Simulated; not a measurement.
# Ca4As4Ag4, r2SCAN with spin-orbit coupling: a self-consistent calculation at fixed positions

Program: an electronic-structure code (development build), plane waves with its own PAW datasets. The cell is a known structure type with other elements put in, at an estimated volume. It was generated, and needn't be a real material.

## Input

Lengths are in Å, energies in eV and positions fractional. Keys for the starting density, mixing and convergence are left out.

```yaml
crystal:
  lattice:
    - [7.394767, 0.0, 0.0]
    - [0.0, 4.403474, 0.0]
    - [0.0, 0.0, 8.05193]
  atoms:
    - { symbol: Ca, position: [0.0173, 0.25, 0.6967] }
    - { symbol: Ca, position: [0.4827, 0.75, 0.1967] }
    - { symbol: Ca, position: [0.5173, 0.25, 0.8033] }
    - { symbol: Ca, position: [0.9827, 0.75, 0.3033] }
    - { symbol: As, position: [0.2592, 0.25, 0.3887] }
    - { symbol: As, position: [0.2408, 0.75, 0.8887] }
    - { symbol: As, position: [0.7592, 0.25, 0.1113] }
    - { symbol: As, position: [0.7408, 0.75, 0.6113] }
    - { symbol: Ag, position: [0.144, 0.25, 0.0661] }
    - { symbol: Ag, position: [0.356, 0.75, 0.5661] }
    - { symbol: Ag, position: [0.644, 0.25, 0.4339] }
    - { symbol: Ag, position: [0.856, 0.75, 0.9339] }
kpoints:
  mp_grid: { grid: [3, 4, 3], shift: [0.0, 0.0, 0.5] }
magnetization:
  noncollinear: true
  spin_orbit: true
scf:
  occupations: { method: fermi_dirac }
hamiltonian:
  pseudopotentials: { kind: paw_fr }
  xc: r2scan
basis:
  ecutwfc: 500
```

## Result

- Free energy: -57126.1723 eV per cell, -4760.5144 eV per atom (its zero depends on the PAW datasets)
- Energy extrapolated to zero smearing: -57126.1697 eV per cell
- Valence electrons: 176
- k-points at the start of the run: 12
- Spin: spinor wavefunctions, with every site's spin moment under 0.01 μB

Electrons near each atom are the smooth valence density's integral over a sphere (radii in Å: Ca 1.40, As 1.40, Ag 1.40). The spheres may overlap, only waves up to 11 Å⁻¹ are summed, and the values aren't ionic charges.

| Atom | Electrons |
|---|---|
| Ca 1 | 8.42 |
| Ca 2 | 8.42 |
| Ca 3 | 8.42 |
| Ca 4 | 8.42 |
| As 5 | 14.16 |
| As 6 | 14.16 |
| As 7 | 14.16 |
| As 8 | 14.16 |
| Ag 9 | 18.11 |
| Ag 10 | 18.11 |
| Ag 11 | 18.11 |
| Ag 12 | 18.11 |

Long-wave Fourier components of the smooth valence density, as the integral over the cell of the density times exp(-iG·r), in electrons:

| h k l | d, Å | Re | Im |
|---|---|---|---|
| 1 0 1 | 5.446 | 29.4 | 0.00 |
| 1 0 -1 | 5.446 | 29.4 | 0.00 |
| 0 0 2 | 4.026 | 27.0 | 0.00 |
| 0 1 1 | 3.864 | -28.6 | 0.00 |
| 0 1 -1 | 3.864 | 28.6 | 0.00 |
| 2 0 0 | 3.697 | -33.6 | 0.00 |
| 1 0 2 | 3.536 | 9.75 | 0.00 |
| 1 0 -2 | 3.536 | -9.75 | 0.00 |
| 1 1 1 | 3.424 | -5.27 | 0.00 |
| 1 1 -1 | 3.424 | -5.27 | 0.00 |
| 1 -1 1 | 3.424 | 5.27 | 0.00 |
| 1 -1 -1 | 3.424 | 5.27 | 0.00 |
| 2 0 1 | 3.360 | -13.1 | 0.00 |
| 2 0 -1 | 3.360 | 13.1 | 0.00 |

This state isn't known to be the ground state.
